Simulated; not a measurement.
# Mo6NaS8, r2SCAN: a self-consistent calculation at fixed positions

Program: an electronic-structure code (development build), plane waves with its own PAW datasets. The cell is a known structure type with other elements put in, at an estimated volume. It was generated, and needn't be a real material.

## Input

Lengths are in Å, energies in eV and positions fractional. Keys for the starting density, mixing and convergence are left out.

```yaml
crystal:
  lattice:
    - [4.63356784, 2.67519299, 3.78094677]
    - [-4.63356784, 2.67519299, 3.78094677]
    - [0.0, -5.35038699, 3.78094677]
  atoms:
    - { symbol: Mo, position: [0.4154, 0.5592, 0.2329] }
    - { symbol: Mo, position: [0.2329, 0.4154, 0.5592] }
    - { symbol: Mo, position: [0.5592, 0.2329, 0.4154] }
    - { symbol: Mo, position: [0.5846, 0.4408, 0.7671] }
    - { symbol: Mo, position: [0.7671, 0.5846, 0.4408] }
    - { symbol: Mo, position: [0.4408, 0.7671, 0.5846] }
    - { symbol: Na, position: [0.0, 0.0, 0.0] }
    - { symbol: S, position: [0.7559, 0.3755, 0.1187] }
    - { symbol: S, position: [0.1187, 0.7559, 0.3755] }
    - { symbol: S, position: [0.3755, 0.1187, 0.7559] }
    - { symbol: S, position: [0.2441, 0.6245, 0.8813] }
    - { symbol: S, position: [0.8813, 0.2441, 0.6245] }
    - { symbol: S, position: [0.6245, 0.8813, 0.2441] }
    - { symbol: S, position: [0.2288, 0.2288, 0.2288] }
    - { symbol: S, position: [0.7712, 0.7712, 0.7712] }
kpoints:
  mp_grid: { grid: [3, 3, 3], shift: [0.0, 0.0, 0.0] }
magnetization:
  spin_polarized: false
scf:
  occupations: { method: fermi_dirac }
  lower_state_search: "off"
hamiltonian:
  pseudopotentials: { kind: paw }
  xc: r2scan
basis:
  ecutwfc: 500
```

## Result

- Free energy: -38553.1392 eV per cell, -2570.2093 eV per atom (its zero depends on the PAW datasets)
- Energy extrapolated to zero smearing: -38552.9961 eV per cell
- Valence electrons: 141
- k-points at the start of the run: 6
- Spin: not polarised

Electrons near each atom are the smooth valence density's integral over a sphere (radii in Å: Mo 1.40, Na 1.40, S 1.32). The spheres may overlap, only waves up to 11 Å⁻¹ are summed, and the values aren't ionic charges.

| Atom | Electrons |
|---|---|
| Mo 1 | 12.85 |
| Mo 2 | 12.85 |
| Mo 3 | 12.85 |
| Mo 4 | 12.85 |
| Mo 5 | 12.85 |
| Mo 6 | 12.85 |
| Na 7 | 8.32 |
| S 8 | 5.41 |
| S 9 | 5.41 |
| S 10 | 5.41 |
| S 11 | 5.41 |
| S 12 | 5.41 |
| S 13 | 5.41 |
| S 14 | 5.42 |
| S 15 | 5.42 |

Long-wave Fourier components of the smooth valence density, as its integral over the cell times exp(-iG·r), in electrons:

| h k l | d, Å | Re | Im |
|---|---|---|---|
| 0 0 1 | 6.551 | -30.8 | 0.00 |
| 0 1 0 | 6.551 | -30.8 | 0.00 |
| 1 0 0 | 6.551 | -30.8 | 0.00 |
| 0 1 -1 | 4.634 | 16.4 | 0.00 |
| 1 0 -1 | 4.634 | 16.4 | 0.00 |
| 1 -1 0 | 4.634 | 16.4 | 0.00 |
| 0 1 1 | 4.632 | 16.7 | 0.00 |
| 1 0 1 | 4.632 | 16.7 | 0.00 |
| 1 1 0 | 4.632 | 16.7 | 0.00 |
| 1 1 -1 | 3.783 | 8.72 | 0.00 |
| 1 -1 1 | 3.783 | 8.72 | 0.00 |
| 1 -1 -1 | 3.783 | 8.72 | 0.00 |
| 1 1 1 | 3.781 | 18.8 | 0.00 |
| 0 0 2 | 3.276 | -0.20 | 0.00 |

This state isn't known to be the ground state.
